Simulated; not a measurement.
# As2Cu6S16BaMo6, a composed functional: a self-consistent calculation at fixed positions

Program: an electronic-structure code (development build), plane waves with its own PAW datasets. The cell is a stack of two films. It was generated, and needn't be a real material.

## Input

Lengths are in Å, energies in eV and positions fractional. Keys for the starting density, mixing and convergence are left out.

```yaml
crystal:
  lattice:
    - [7.013606, -0.004602, -0.007134]
    - [0.108471, 6.33146, 0.014487]
    - [-0.014346, 0.032095, 13.825901]
  atoms:
    - { symbol: As, position: [0.352017, 0.31441, 0.154988] }
    - { symbol: As, position: [0.850551, 0.813613, 0.319427] }
    - { symbol: Cu, position: [0.337925, 0.813898, 0.313509] }
    - { symbol: Cu, position: [0.835503, 0.303929, 0.153939] }
    - { symbol: Cu, position: [0.592373, 0.292719, 0.392998] }
    - { symbol: Cu, position: [0.589111, 0.806984, 0.07442] }
    - { symbol: Cu, position: [0.09612, 0.79119, 0.071741] }
    - { symbol: Cu, position: [0.108979, 0.307746, 0.388398] }
    - { symbol: S, position: [0.32063, 0.671327, 0.161318] }
    - { symbol: S, position: [0.851383, 0.163064, 0.324932] }
    - { symbol: S, position: [0.337505, 0.199075, 0.300047] }
    - { symbol: S, position: [0.844071, 0.710266, 0.170368] }
    - { symbol: S, position: [0.615278, 0.67493, 0.389057] }
    - { symbol: S, position: [0.609298, 0.180609, 0.082282] }
    - { symbol: S, position: [0.090647, 0.185749, 0.07339] }
    - { symbol: S, position: [0.090747, 0.671182, 0.383406] }
    - { symbol: Ba, position: [0.091163, 0.836731, 0.658365] }
    - { symbol: Mo, position: [0.316029, 0.410127, 0.843462] }
    - { symbol: Mo, position: [0.839286, 0.29467, 0.926761] }
    - { symbol: Mo, position: [0.486172, 0.095757, 0.921728] }
    - { symbol: Mo, position: [0.667945, 0.602801, 0.857583] }
    - { symbol: Mo, position: [0.635048, 0.266651, 0.760218] }
    - { symbol: Mo, position: [0.493513, 0.393649, 0.556926] }
    - { symbol: S, position: [0.187867, 0.214092, 0.530863] }
    - { symbol: S, position: [0.95453, 0.450154, 0.783809] }
    - { symbol: S, position: [0.353754, 0.105799, 0.775716] }
    - { symbol: S, position: [0.811599, 0.590099, 0.548789] }
    - { symbol: S, position: [0.46735, 0.565544, 0.710318] }
    - { symbol: S, position: [0.67596, 0.095355, 0.602654] }
    - { symbol: S, position: [0.812009, 0.967582, 0.834957] }
    - { symbol: S, position: [0.356513, 0.724008, 0.939619] }
kpoints:
  mp_grid: { grid: [3, 3, 2], shift: [0.0, 0.5, 0.5] }
magnetization:
  spin_polarized: false
scf:
  occupations: { method: fermi_dirac }
  lower_state_search: "off"
hamiltonian:
  pseudopotentials: { kind: paw }
  xc: { exchange: r2scan, correlation: pbe }
basis:
  ecutwfc: 500
```

## Result

- Free energy: -99777.3222 eV per cell, -3218.6233 eV per atom (its zero depends on the PAW datasets)
- Energy extrapolated to zero smearing: -99777.0769 eV per cell
- Valence electrons: 334
- k-points at the start of the run: 9
- Spin: not polarised

Electrons near each atom are the smooth valence density's integral over a sphere (radii in Å: As 1.40, Cu 1.40, S 1.32, Ba 1.40, Mo 1.40). The spheres may overlap, only waves up to 11 Å⁻¹ are summed, and the values aren't ionic charges.

| Atom | Electrons |
|---|---|
| As 1 | 14.44 |
| As 2 | 14.76 |
| Cu 3 | 18.70 |
| Cu 4 | 18.83 |
| Cu 5 | 18.75 |
| Cu 6 | 18.55 |
| Cu 7 | 18.61 |
| Cu 8 | 19.15 |
| S 9 | 5.60 |
| S 10 | 5.59 |
| S 11 | 5.69 |
| S 12 | 5.55 |
| S 13 | 5.52 |
| S 14 | 5.79 |
| S 15 | 5.43 |
| S 16 | 5.64 |
| Ba 17 | 7.37 |
| Mo 18 | 13.07 |
| Mo 19 | 12.78 |
| Mo 20 | 12.89 |
| Mo 21 | 12.84 |
| Mo 22 | 13.23 |
| Mo 23 | 12.55 |
| S 24 | 5.43 |
| S 25 | 5.57 |
| S 26 | 6.05 |
| S 27 | 5.22 |
| S 28 | 5.76 |
| S 29 | 5.35 |
| S 30 | 5.51 |
| S 31 | 5.49 |

Long-wave Fourier components of the smooth valence density, as its integral over the cell times exp(-iG·r), in electrons:

| h k l | d, Å | Re | Im |
|---|---|---|---|
| 0 0 1 | 13.826 | 29.2 | -41.1 |
| 1 0 0 | 7.013 | -33.5 | 13.6 |
| 0 0 2 | 6.913 | -10.6 | 29.7 |
| 0 1 0 | 6.332 | -19.5 | -32.7 |
| 1 0 -1 | 6.260 | 7.93 | 31.2 |
| 1 0 1 | 6.249 | -17.0 | -11.0 |
| 0 1 1 | 5.767 | 28.8 | 4.64 |
| 0 1 -1 | 5.747 | -2.79 | 30.3 |
| 1 0 -2 | 4.928 | 0.24 | 13.0 |
| 1 0 2 | 4.918 | -0.63 | -9.23 |
| 1 1 0 | 4.739 | 17.1 | 10.3 |
| 0 1 2 | 4.680 | 23.0 | -8.27 |
| 1 -1 0 | 4.661 | -8.62 | -17.2 |
| 0 1 -2 | 4.658 | -16.9 | 8.21 |

This state isn't known to be the ground state.
